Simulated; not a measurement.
# Eu4Ge4Pt4, PBE: a self-consistent calculation at fixed positions

Program: an electronic-structure code (development build), plane waves with its own PAW datasets. The cell is disordered. It was generated, and needn't be a real material.

## Input

Lengths are in Å, energies in eV and positions fractional. Keys for the starting density, mixing and convergence are left out.

```yaml
crystal:
  lattice:
    - [5.81683, 0.673552, 0.198951]
    - [0.937386, 7.16475, -1.036164]
    - [-0.996966, 1.213403, 6.614628]
  atoms:
    - { symbol: Eu, position: [0.779697, 0.378349, 0.010504] }
    - { symbol: Eu, position: [0.235382, 0.573265, 0.147414] }
    - { symbol: Eu, position: [0.403249, 0.006903, 0.490262] }
    - { symbol: Eu, position: [0.979326, 0.661571, 0.674343] }
    - { symbol: Ge, position: [0.456433, 0.597297, 0.545077] }
    - { symbol: Ge, position: [0.227091, 0.275576, 0.831292] }
    - { symbol: Ge, position: [0.812686, 0.06505, 0.742559] }
    - { symbol: Ge, position: [0.521971, 0.753555, 0.85331] }
    - { symbol: Pt, position: [0.56816, 0.043167, 0.040666] }
    - { symbol: Pt, position: [0.135233, 0.989011, 0.032775] }
    - { symbol: Pt, position: [0.735067, 0.725025, 0.257402] }
    - { symbol: Pt, position: [0.707216, 0.286705, 0.434183] }
kpoints:
  mp_grid: { grid: [3, 3, 3], shift: [0.5, 0.5, 0.0] }
magnetization:
  spin_polarized: false
scf:
  occupations: { method: fermi_dirac }
  lower_state_search: "off"
hamiltonian:
  pseudopotentials: { kind: paw }
  xc: pbe
basis:
  ecutwfc: 420
```

## Result

- Free energy: -102317.1480 eV per cell, -8526.4290 eV per atom (its zero depends on the PAW datasets)
- Energy extrapolated to zero smearing: -102315.5280 eV per cell
- Valence electrons: 196
- k-points at the start of the run: 14
- Spin: not polarised

Electrons near each atom are the smooth valence density's integral over a sphere (radii in Å: Eu 1.40, Ge 1.40, Pt 1.40). The spheres may overlap, only waves up to 11 Å⁻¹ are summed, and the values aren't ionic charges.

| Atom | Electrons |
|---|---|
| Eu 1 | 14.86 |
| Eu 2 | 14.79 |
| Eu 3 | 14.74 |
| Eu 4 | 14.80 |
| Ge 5 | 13.02 |
| Ge 6 | 12.95 |
| Ge 7 | 13.04 |
| Ge 8 | 13.12 |
| Pt 9 | 17.04 |
| Pt 10 | 16.92 |
| Pt 11 | 16.87 |
| Pt 12 | 16.86 |

Long-wave Fourier components of the smooth valence density, as its integral over the cell times exp(-iG·r), in electrons:

| h k l | d, Å | Re | Im |
|---|---|---|---|
| 0 1 0 | 7.088 | 8.08 | 7.79 |
| 0 0 1 | 6.764 | 19.2 | 7.11 |
| 1 0 0 | 5.666 | -20.8 | 16.5 |
| 1 1 0 | 5.052 | -1.94 | -6.78 |
| 0 1 1 | 4.997 | 18.5 | 1.38 |
| 0 1 -1 | 4.796 | 7.11 | -12.1 |
| 1 0 -1 | 4.572 | 5.59 | -17.6 |
| 1 1 -1 | 4.167 | -5.28 | -3.83 |
| 1 0 1 | 4.146 | 18.5 | -0.50 |
| 1 -1 0 | 3.987 | -15.0 | 3.45 |
| 1 1 1 | 3.938 | -7.94 | -7.79 |
| 1 -1 -1 | 3.583 | 15.9 | 1.02 |
| 0 2 0 | 3.544 | 3.32 | -25.4 |
| 1 2 0 | 3.390 | -10.3 | -20.5 |

This state isn't known to be the ground state.
